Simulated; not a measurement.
# Sn2P, PBEsol with spin-orbit coupling: a self-consistent calculation at fixed positions

Program: an electronic-structure code (development build), plane waves with its own PAW datasets. The cell is a crystal's, with a point defect. It was generated, and needn't be a real material.

## Input

Lengths are in Å, energies in eV and positions fractional. Keys for the starting density, mixing and convergence are left out.

```yaml
crystal:
  lattice:
    - [-1.934799, 1.983519, 3.047293]
    - [3.891237, 0.042713, -0.013539]
    - [2.020225, 5.872601, -2.942325]
  atoms:
    - { symbol: Sn, position: [0.027714, 0.008134, 0.96617] }
    - { symbol: Sn, position: [0.507363, 0.007639, 0.432542] }
    - { symbol: P, position: [0.066694, 0.434625, 0.236826] }
kpoints:
  mp_grid: { grid: [5, 6, 3], shift: [0.0, 0.5, 0.0] }
magnetization:
  noncollinear: true
  spin_orbit: true
scf:
  occupations: { method: fermi_dirac }
hamiltonian:
  pseudopotentials: { kind: paw_fr }
  xc: pbesol
basis:
  ecutwfc: 420
```

## Result

- Free energy: -12642.4639 eV per cell, -4214.1546 eV per atom (its zero depends on the PAW datasets)
- Energy extrapolated to zero smearing: -12642.4375 eV per cell
- Valence electrons: 33
- k-points at the start of the run: 45
- Spin: spinor wavefunctions, with every site's spin moment under 0.01 μB

Electrons near each atom are the smooth valence density's integral over a sphere (radii in Å: Sn 1.40, P 1.39). The spheres may overlap, only waves up to 11 Å⁻¹ are summed, and the values aren't ionic charges.

| Atom | Electrons |
|---|---|
| Sn 1 | 12.11 |
| Sn 2 | 12.27 |
| P 3 | 4.66 |

Long-wave Fourier components of the smooth valence density, as its integral over the cell times exp(-iG·r), in electrons:

| h k l | d, Å | Re | Im |
|---|---|---|---|
| 0 0 1 | 6.500 | 1.12 | -6.41 |
| 1 0 0 | 3.617 | 2.12 | -2.23 |
| 0 1 1 | 3.381 | -0.59 | 0.13 |
| 1 -1 0 | 3.338 | -1.61 | 0.53 |
| 1 0 1 | 3.331 | 16.3 | 1.55 |
| 1 -1 -1 | 3.280 | 14.5 | -7.73 |
| 0 1 0 | 3.258 | 15.4 | -1.71 |
| 0 0 2 | 3.250 | 11.5 | 9.67 |
| 1 0 -1 | 3.013 | 15.6 | -5.04 |
| 0 1 2 | 2.794 | 13.7 | 9.10 |
| 1 -1 1 | 2.734 | 15.2 | 4.83 |
| 1 -1 -2 | 2.639 | 2.09 | 0.56 |
| 0 1 -1 | 2.596 | 0.92 | 0.20 |
| 1 0 2 | 2.572 | 0.74 | -3.08 |

This state isn't known to be the ground state.
